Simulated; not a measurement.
# I12Ge4Cs4, r2SCAN: a self-consistent calculation at fixed positions

Program: an electronic-structure code (development build), plane waves with its own PAW datasets. The cell is a crystal's, with a point defect. It was generated, and needn't be a real material.

## Input

Lengths are in Å, energies in eV and positions fractional. Keys for the starting density, mixing and convergence are left out.

```yaml
crystal:
  lattice:
    - [5.854048, 0.06128, -6.023226]
    - [0.117733, 11.928121, -0.004827]
    - [5.9214, 0.056453, 6.090578]
  atoms:
    - { symbol: I, position: [0.991816, 0.00324, 0.973898] }
    - { symbol: Ge, position: [0.038932, 0.51291, 0.001529] }
    - { symbol: Ge, position: [0.497898, 0.98816, 0.506552] }
    - { symbol: Ge, position: [0.46154, 0.486349, 0.503748] }
    - { symbol: Cs, position: [0.02893, 0.254035, 0.536769] }
    - { symbol: Cs, position: [0.042989, 0.732971, 0.512906] }
    - { symbol: Cs, position: [0.524435, 0.254377, 0.987194] }
    - { symbol: Cs, position: [0.461756, 0.735223, 0.977472] }
    - { symbol: I, position: [0.251871, 0.001716, 0.283531] }
    - { symbol: I, position: [0.261471, 0.495813, 0.224704] }
    - { symbol: I, position: [0.762223, 0.010357, 0.756025] }
    - { symbol: I, position: [0.736296, 0.497598, 0.786733] }
    - { symbol: I, position: [0.993676, 0.274, 0.024586] }
    - { symbol: I, position: [0.993964, 0.76615, 0.023839] }
    - { symbol: I, position: [0.468574, 0.246858, 0.480776] }
    - { symbol: I, position: [0.525875, 0.749123, 0.518311] }
    - { symbol: I, position: [0.22287, 0.955519, 0.751453] }
    - { symbol: I, position: [0.240907, 0.516589, 0.756055] }
    - { symbol: I, position: [0.758444, 0.005742, 0.228512] }
    - { symbol: Ge, position: [0.750937, 0.494747, 0.22584] }
kpoints:
  mp_grid: { grid: [2, 2, 2], shift: [0.5, 0.5, 0.0] }
magnetization:
  spin_polarized: false
scf:
  occupations: { method: cold, width: 0.2078 }
  lower_state_search: "off"
hamiltonian:
  pseudopotentials: { kind: paw }
  xc: r2scan
total_charge: 1
basis:
  ecutwfc: 500
```

## Result

- Free energy: -130305.8684 eV per cell, -6515.2934 eV per atom (its zero depends on the PAW datasets)
- Energy extrapolated to zero smearing: -130305.8484 eV per cell
- Valence electrons: 295
- k-points at the start of the run: 4
- Spin: not polarised

Electrons near each atom are the smooth valence density's integral over a sphere (radii in Å: I 1.40, Ge 1.40, Cs 1.40). The spheres may overlap, only waves up to 11 Å⁻¹ are summed, and the values aren't ionic charges.

| Atom | Electrons |
|---|---|
| I 1 | 15.11 |
| Ge 2 | 12.66 |
| Ge 3 | 12.46 |
| Ge 4 | 12.47 |
| Cs 5 | 6.66 |
| Cs 6 | 6.66 |
| Cs 7 | 6.66 |
| Cs 8 | 6.68 |
| I 9 | 15.07 |
| I 10 | 15.14 |
| I 11 | 15.10 |
| I 12 | 15.06 |
| I 13 | 15.07 |
| I 14 | 15.12 |
| I 15 | 15.08 |
| I 16 | 15.07 |
| I 17 | 15.11 |
| I 18 | 15.11 |
| I 19 | 15.06 |
| Ge 20 | 12.29 |

Long-wave Fourier components of the smooth valence density, as its integral over the cell times exp(-iG·r), in electrons:

| h k l | d, Å | Re | Im |
|---|---|---|---|
| 0 1 0 | 11.926 | 2.38 | 3.93 |
| 0 0 1 | 8.491 | 10.6 | 5.42 |
| 1 0 0 | 8.395 | 5.90 | -11.5 |
| 0 1 1 | 6.962 | -16.7 | 0.56 |
| 1 1 0 | 6.913 | 12.3 | 11.5 |
| 0 1 -1 | 6.873 | 1.47 | 0.67 |
| 1 -1 0 | 6.817 | 1.74 | 8.38 |
| 1 0 -1 | 6.057 | 85.1 | 11.5 |
| 0 2 0 | 5.963 | 79.7 | 9.52 |
| 1 0 1 | 5.887 | 81.1 | 13.8 |
| 1 1 -1 | 5.402 | 6.44 | -6.13 |
| 1 -1 -1 | 5.398 | -1.13 | 4.65 |
| 1 1 1 | 5.321 | 16.5 | 15.6 |
| 1 -1 1 | 5.237 | -6.47 | 1.19 |

This state isn't known to be the ground state.
